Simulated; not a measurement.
# Mn5Pr, PBE +U: a self-consistent calculation at fixed positions

Program: an electronic-structure code (development build), plane waves with its own PAW datasets. The cell is a known structure type with other elements put in, at an estimated volume. It was generated, and needn't be a real material.

## Input

Lengths are in Å, energies in eV and positions fractional. Keys for the starting density, mixing and convergence are left out.

```yaml
crystal:
  lattice:
    - [2.59916401, 4.50187899, 0.0]
    - [-2.59916401, 4.50187899, 0.0]
    - [0.0, 0.0, 4.23330419]
  atoms:
    - { symbol: Mn, position: [0.5, 0.5, 0.5], spin: 4.5 }
    - { symbol: Mn, position: [0.5, 0.0, 0.5], spin: 4.5 }
    - { symbol: Mn, position: [0.0, 0.5, 0.5], spin: 4.5 }
    - { symbol: Pr, position: [0.0, 0.0, 0.0], spin: 2.0 }
    - { symbol: Mn, position: [0.3333, 0.3334, 0.0], spin: 4.5 }
    - { symbol: Mn, position: [0.6666, 0.6667, 0.0], spin: 4.5 }
kpoints:
  mp_grid: { grid: [4, 4, 4], shift: [0.0, 0.0, 0.0] }
magnetization:
  spin_polarized: true
scf:
  occupations: { method: fermi_dirac }
hamiltonian:
  pseudopotentials: { kind: paw }
  xc: pbe
  hubbard:
    projectors: all-electron-ortho-atomic
    sites:
      - { species: Mn, l: d, u_eff: 4.11 }
      - { species: Pr, l: f, u_eff: 3.72 }
basis:
  ecutwfc: 420
```

## Result

- Free energy: -26416.2474 eV per cell, -4402.7079 eV per atom (its zero depends on the PAW datasets)
- Energy extrapolated to zero smearing: -26416.1820 eV per cell
- Valence electrons: 88
- k-points at the start of the run: 36 (the crystal's symmetry wasn't imposed)
- Spin: collinear
- Total spin moment of the cell: about 1.9 μB

Electrons near each atom are the smooth valence density's integral over a sphere (radii in Å: Mn 1.40, Pr 1.40). The spheres may overlap, only waves up to 11 Å⁻¹ are summed, and the values aren't ionic charges. The spin moments are the program's own, from other spheres that don't overlap.

| Atom | Electrons | Spin moment, μB |
|---|---|---|
| Mn 1 | 14.51 | -3.95 |
| Mn 2 | 14.49 | 4.01 |
| Mn 3 | 14.51 | -3.95 |
| Pr 4 | 10.55 | -2.08 |
| Mn 5 | 14.51 | 3.93 |
| Mn 6 | 14.51 | 3.93 |

Long-wave Fourier components of the smooth valence density, as its integral over the cell times exp(-iG·r), in electrons:

| h k l | d, Å | Re | Im |
|---|---|---|---|
| 0 1 0 | 4.502 | -16.4 | 0.00 |
| 1 0 0 | 4.502 | -16.4 | 0.00 |
| 1 1 0 | 4.502 | -16.3 | 0.00 |
| 0 0 1 | 4.233 | -3.97 | 0.00 |
| 0 1 1 | 3.084 | 5.84 | 0.00 |
| 0 1 -1 | 3.084 | 5.83 | 0.00 |
| 1 0 1 | 3.084 | 5.79 | 0.00 |
| 1 0 -1 | 3.084 | 5.80 | 0.00 |
| 1 1 1 | 3.084 | 5.81 | 0.00 |
| 1 1 -1 | 3.084 | 5.80 | 0.00 |
| 1 -1 0 | 2.599 | 13.8 | 0.01 |
| 1 2 0 | 2.599 | 13.8 | -0.01 |
| 2 1 0 | 2.599 | 13.8 | 0.01 |
| 0 2 0 | 2.251 | 20.0 | 0.01 |

This state isn't known to be the ground state. An open f shell has many self-consistent states, and a run often ends in a higher one.
